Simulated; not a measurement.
# NiZn3F12K4, r2SCAN: a self-consistent calculation at fixed positions

Program: an electronic-structure code (development build), plane waves with its own PAW datasets. The cell is a crystal's, with a point defect. It was generated, and needn't be a real material.

## Input

Lengths are in Å, energies in eV and positions fractional. Keys for the starting density, mixing and convergence are left out.

```yaml
crystal:
  lattice:
    - [4.04734398, 4.04734398, 0.0]
    - [-4.04734398, 4.04734398, 0.0]
    - [0.0, 0.0, 8.09468797]
  atoms:
    - { symbol: Ni, position: [0.0, 0.0, 0.0], spin: 2.0 }
    - { symbol: Zn, position: [0.0, 0.0, 0.5] }
    - { symbol: Zn, position: [0.5, 0.5, 0.0] }
    - { symbol: Zn, position: [0.5, 0.5, 0.5] }
    - { symbol: F, position: [0.253040058, 0.746959942, 0.0] }
    - { symbol: F, position: [0.25, 0.75, 0.5] }
    - { symbol: F, position: [0.746959942, 0.253040058, 0.0] }
    - { symbol: F, position: [0.75, 0.25, 0.5] }
    - { symbol: F, position: [0.253040058, 0.253040058, 0.0] }
    - { symbol: F, position: [0.25, 0.25, 0.5] }
    - { symbol: F, position: [0.746959942, 0.746959942, 0.0] }
    - { symbol: F, position: [0.75, 0.75, 0.5] }
    - { symbol: F, position: [0.0, 0.0, 0.253040058] }
    - { symbol: F, position: [0.0, 0.0, 0.746959942] }
    - { symbol: F, position: [0.5, 0.5, 0.25] }
    - { symbol: F, position: [0.5, 0.5, 0.75] }
    - { symbol: K, position: [0.5, 0.0, 0.25] }
    - { symbol: K, position: [0.5, 0.0, 0.75] }
    - { symbol: K, position: [0.0, 0.5, 0.25] }
    - { symbol: K, position: [0.0, 0.5, 0.75] }
kpoints:
  mp_grid: { grid: [3, 3, 3], shift: [0.0, 0.0, 0.5] }
magnetization:
  spin_polarized: true
scf:
  occupations: { method: fermi_dirac, width: 0.0745 }
hamiltonian:
  pseudopotentials: { kind: paw }
  xc: r2scan
basis:
  ecutwfc: 500
```

## Result

- Free energy: -31730.1092 eV per cell, -1586.5055 eV per atom (its zero depends on the PAW datasets)
- Energy extrapolated to zero smearing: -31730.1092 eV per cell
- Valence electrons: 174
- k-points at the start of the run: 6
- Spin: collinear
- Total spin moment of the cell: about 2.0 μB

Electrons near each atom are the smooth valence density's integral over a sphere (radii in Å: Ni 1.38, Zn 1.40, F 0.96, K 1.40). The spheres may overlap, only waves up to 11 Å⁻¹ are summed, and the values aren't ionic charges. The spin moments are the program's own, from other spheres that don't overlap.

| Atom | Electrons | Spin moment, μB |
|---|---|---|
| Ni 1 | 17.36 | 1.73 |
| Zn 2 | 11.67 | 0.01 |
| Zn 3 | 11.72 | 0.01 |
| Zn 4 | 11.62 | 0.00 |
| F 5 | 6.76 | 0.03 |
| F 6 | 6.76 | 0.00 |
| F 7 | 6.76 | 0.03 |
| F 8 | 6.76 | 0.00 |
| F 9 | 6.76 | 0.03 |
| F 10 | 6.76 | 0.00 |
| F 11 | 6.76 | 0.03 |
| F 12 | 6.76 | 0.00 |
| F 13 | 6.76 | 0.03 |
| F 14 | 6.76 | 0.03 |
| F 15 | 6.76 | 0.00 |
| F 16 | 6.76 | 0.00 |
| K 17 | 7.85 | 0.00 |
| K 18 | 7.85 | 0.00 |
| K 19 | 7.85 | 0.00 |
| K 20 | 7.85 | 0.00 |

Long-wave Fourier components of the smooth valence density, as its integral over the cell times exp(-iG·r), in electrons:

| h k l | d, Å | Re | Im |
|---|---|---|---|
| 0 0 1 | 8.095 | 5.58 | 0.00 |
| 0 1 0 | 5.724 | 5.20 | 0.00 |
| 1 0 0 | 5.724 | 5.20 | 0.00 |
| 0 1 1 | 4.673 | 4.84 | 0.00 |
| 0 1 -1 | 4.673 | 4.84 | 0.00 |
| 1 0 1 | 4.673 | 4.84 | 0.00 |
| 1 0 -1 | 4.673 | 4.84 | 0.00 |
| 0 0 2 | 4.047 | 43.2 | 0.00 |
| 1 1 0 | 4.047 | 43.2 | 0.00 |
| 1 -1 0 | 4.047 | 43.2 | 0.00 |
| 1 1 1 | 3.620 | 5.09 | 0.00 |
| 1 1 -1 | 3.620 | 5.09 | 0.00 |
| 1 -1 1 | 3.620 | 5.09 | 0.00 |
| 1 -1 -1 | 3.620 | 5.09 | 0.00 |

This state isn't known to be the ground state.
